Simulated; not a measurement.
# Au2Sn2, r2SCAN: a self-consistent calculation at fixed positions

Program: an electronic-structure code (development build), plane waves with its own PAW datasets. The cell matches entry 1510301 of the Crystallography Open Database, at 1.043 times its volume per atom.

## Input

Lengths are in Å, energies in eV and positions fractional. Keys for the starting density, mixing and convergence are left out.

```yaml
crystal:
  lattice:
    - [4.383632, 0.0, 0.0]
    - [-2.191816, 3.796339, 0.0]
    - [0.0, 0.0, 5.600463]
  atoms:
    - { symbol: Au, position: [0.0, 0.0, 0.0] }
    - { symbol: Au, position: [0.0, 0.0, 0.5] }
    - { symbol: Sn, position: [0.3333, 0.6667, 0.25] }
    - { symbol: Sn, position: [0.6666, 0.3333, 0.75] }
kpoints:
  mp_grid: { grid: [5, 5, 3], shift: [0.0, 0.0, 0.0] }
magnetization:
  spin_polarized: false
scf:
  occupations: { method: methfessel_paxton, width: 0.0157 }
  lower_state_search: "off"
hamiltonian:
  pseudopotentials: { kind: paw }
  xc: r2scan
basis:
  ecutwfc: 500
```

## Result

- Free energy: -38404.7911 eV per cell, -9601.1978 eV per atom (its zero depends on the PAW datasets)
- Energy extrapolated to zero smearing: -38404.7911 eV per cell
- Valence electrons: 66
- k-points at the start of the run: 18
- Spin: not polarised

Electrons near each atom are the smooth valence density's integral over a sphere (radii in Å: Au 1.40, Sn 1.40). The spheres may overlap, only waves up to 11 Å⁻¹ are summed, and the values aren't ionic charges.

| Atom | Electrons |
|---|---|
| Au 1 | 17.93 |
| Au 2 | 17.93 |
| Sn 3 | 12.16 |
| Sn 4 | 12.16 |

Long-wave Fourier components of the smooth valence density, as its integral over the cell times exp(-iG·r), in electrons:

| h k l | d, Å | Re | Im |
|---|---|---|---|
| 0 1 0 | 3.796 | 18.2 | 0.00 |
| 1 0 0 | 3.796 | 18.1 | 0.00 |
| 1 -1 0 | 3.796 | 18.1 | 0.00 |
| 0 1 1 | 3.142 | 14.6 | 0.00 |
| 0 1 -1 | 3.142 | -14.6 | 0.00 |
| 1 0 1 | 3.142 | -14.6 | 0.00 |
| 1 0 -1 | 3.142 | 14.6 | 0.00 |
| 1 -1 1 | 3.142 | 14.6 | 0.00 |
| 1 -1 -1 | 3.142 | -14.6 | 0.00 |
| 0 0 2 | 2.800 | 6.73 | 0.00 |
| 0 1 2 | 2.253 | 23.0 | 0.00 |
| 0 1 -2 | 2.253 | 23.0 | 0.00 |
| 1 0 2 | 2.253 | 23.0 | 0.00 |
| 1 0 -2 | 2.253 | 23.0 | 0.00 |

This state isn't known to be the ground state.
